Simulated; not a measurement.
# Ga6Se12Cd3, a composed functional: a self-consistent calculation at fixed positions

Program: an electronic-structure code (development build), plane waves with its own PAW datasets. The cell is a slab in vacuum. It was generated, and needn't be a real material.

## Input

Lengths are in Å, energies in eV and positions fractional. Keys for the starting density, mixing and convergence are left out.

```yaml
crystal:
  lattice:
    - [5.255237, 0.0, 0.0]
    - [2.834216, 5.820643, 0.0]
    - [0.0, 0.0, 30.5294927]
  atoms:
    - { symbol: Ga, position: [0.185717, 0.75239, 0.3785641] }
    - { symbol: Ga, position: [0.982696, 0.16151, 0.5257558] }
    - { symbol: Ga, position: [0.856988, 0.554383, 0.69188362] }
    - { symbol: Se, position: [0.370494, 0.818048, 0.30609244] }
    - { symbol: Se, position: [0.227577, 0.221165, 0.47017547] }
    - { symbol: Se, position: [0.138725, 0.62533, 0.63106908] }
    - { symbol: Se, position: [0.045016, 0.464578, 0.34208019] }
    - { symbol: Se, position: [0.85177, 0.886541, 0.49652603] }
    - { symbol: Se, position: [0.703315, 0.246381, 0.6550406] }
    - { symbol: Se, position: [0.719279, 0.000742, 0.39619126] }
    - { symbol: Se, position: [0.530834, 0.44646, 0.55195567] }
    - { symbol: Se, position: [0.43712, 0.847105, 0.7215807] }
    - { symbol: Se, position: [0.668814, 0.281664, 0.2784193] }
    - { symbol: Se, position: [0.44803, 0.724835, 0.43424463] }
    - { symbol: Se, position: [0.319228, 0.064388, 0.59035933] }
    - { symbol: Ga, position: [0.426018, 0.149163, 0.32897224] }
    - { symbol: Ga, position: [0.251542, 0.569446, 0.49269216] }
    - { symbol: Ga, position: [0.144668, 0.94419, 0.65145201] }
    - { symbol: Cd, position: [0.847078, 0.345037, 0.4030855] }
    - { symbol: Cd, position: [0.681843, 0.72713, 0.56872356] }
    - { symbol: Cd, position: [0.563983, 0.138624, 0.71971627] }
kpoints:
  mp_grid: { grid: [4, 3, 1], shift: [0.5, 0.0, 0.0] }
magnetization:
  spin_polarized: false
scf:
  occupations: { method: methfessel_paxton, width: 0.0391 }
  lower_state_search: "off"
hamiltonian:
  pseudopotentials: { kind: paw }
  xc:
    exchange: { pbe: { weight: 1.0, kappa: 0.583, mu: 0.2432 } }
    correlation: lda
efield:
  axis: 3
  dipole_correction: true
  amplitude: 0.195
basis:
  ecutwfc: 420
```

## Result

- Free energy: -114076.6210 eV per cell, -5432.2200 eV per atom (its zero depends on the PAW datasets)
- Energy extrapolated to zero smearing: -114076.6204 eV per cell
- Valence electrons: 330
- k-points at the start of the run: 6
- Spin: not polarised

Electrons near each atom are the smooth valence density's integral over a sphere (radii in Å: Ga 1.40, Se 1.40, Cd 1.40). The spheres may overlap, only waves up to 11 Å⁻¹ are summed, and the values aren't ionic charges.

| Atom | Electrons |
|---|---|
| Ga 1 | 12.43 |
| Ga 2 | 12.32 |
| Ga 3 | 11.96 |
| Se 4 | 14.92 |
| Se 5 | 15.23 |
| Se 6 | 15.25 |
| Se 7 | 15.30 |
| Se 8 | 15.29 |
| Se 9 | 15.29 |
| Se 10 | 15.21 |
| Se 11 | 15.38 |
| Se 12 | 15.28 |
| Se 13 | 14.79 |
| Se 14 | 15.35 |
| Se 15 | 15.36 |
| Ga 16 | 12.42 |
| Ga 17 | 12.55 |
| Ga 18 | 12.54 |
| Cd 19 | 18.90 |
| Cd 20 | 19.08 |
| Cd 21 | 19.00 |

Long-wave Fourier components of the smooth valence density, as its integral over the cell times exp(-iG·r), in electrons:

| h k l | d, Å | Re | Im |
|---|---|---|---|
| 0 0 1 | 30.529 | -218 | 11.1 |
| 0 0 2 | 15.265 | 15.5 | -0.24 |
| 0 0 3 | 10.177 | 67.4 | -14.6 |
| 0 0 4 | 7.632 | -11.9 | 5.89 |
| 0 0 5 | 6.106 | -37.3 | 16.1 |
| 0 1 0 | 5.821 | 14.1 | -3.14 |
| 0 1 1 | 5.718 | -13.9 | 9.23 |
| 0 1 -1 | 5.718 | 8.55 | -18.2 |
| 0 1 2 | 5.439 | -4.55 | 8.58 |
| 0 1 -2 | 5.439 | -19.7 | 18.1 |
| 0 0 6 | 5.088 | 8.69 | -20.7 |
| 0 1 3 | 5.053 | 6.56 | -16.3 |
| 0 1 -3 | 5.053 | 4.80 | 5.47 |
| 1 1 0 | 4.852 | 7.67 | -9.58 |

This state isn't known to be the ground state.
